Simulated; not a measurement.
# Cd2, a composed functional: a self-consistent calculation at fixed positions

Program: an electronic-structure code (development build), plane waves with its own PAW datasets. The cell is a known structure type with other elements put in, at an estimated volume. It was generated, and needn't be a real material.

## Input

Lengths are in Å, energies in eV and positions fractional. Keys for the starting density, mixing and convergence are left out.

```yaml
crystal:
  lattice:
    - [1.8477505, 3.18791288, 0.01085835]
    - [-1.865507, 3.19816442, 0.0097746]
    - [0.00175998, 0.01934197, 6.01064261]
  atoms:
    - { symbol: Cd, position: [0.385268, 0.126578, 0.180523] }
    - { symbol: Cd, position: [0.625153, 0.723408, 0.839916] }
kpoints:
  mp_grid: { grid: [6, 6, 3], shift: [0.5, 0.5, 0.5] }
magnetization:
  spin_polarized: false
scf:
  occupations: { method: fermi_dirac, width: 0.0137 }
  lower_state_search: "off"
hamiltonian:
  pseudopotentials: { kind: paw }
  xc:
    exchange: { pbe: { weight: 1.0, kappa: 0.495, mu: 0.2191 } }
    correlation: { pbe: { weight: 1.0, beta: 0.0427 } }
basis:
  ecutwfc: 420
```

## Result

- Free energy: -16509.9746 eV per cell, -8254.9873 eV per atom (its zero depends on the PAW datasets)
- Energy extrapolated to zero smearing: -16509.9740 eV per cell
- Valence electrons: 40
- k-points at the start of the run: 54
- Spin: not polarised

Electrons near each atom are the smooth valence density's integral over a sphere (radii in Å: Cd 1.40). The spheres may overlap, only waves up to 11 Å⁻¹ are summed, and the values aren't ionic charges.

| Atom | Electrons |
|---|---|
| Cd 1 | 18.72 |
| Cd 2 | 18.72 |

Long-wave Fourier components of the smooth valence density, as its integral over the cell times exp(-iG·r), in electrons:

| h k l | d, Å | Re | Im |
|---|---|---|---|
| 0 0 1 | 6.011 | 17.1 | -1.10 |
| 0 1 0 | 3.218 | 7.51 | 3.82 |
| 1 0 0 | 3.202 | -20.4 | 0.67 |
| 1 1 0 | 3.193 | -22.0 | -10.3 |
| 0 0 2 | 3.005 | -14.3 | 1.85 |
| 0 1 1 | 2.840 | -16.4 | -7.07 |
| 0 1 -1 | 2.834 | 21.8 | 12.9 |
| 1 0 1 | 2.831 | -24.4 | 2.38 |
| 1 1 1 | 2.827 | 0.23 | 0.09 |
| 1 0 -1 | 2.822 | 6.36 | 0.20 |
| 1 1 -1 | 2.812 | -19.1 | -10.5 |
| 0 1 2 | 2.199 | -18.8 | -6.70 |
| 1 0 2 | 2.196 | -3.77 | 0.61 |
| 1 1 2 | 2.196 | 17.3 | 5.54 |

This state isn't known to be the ground state.
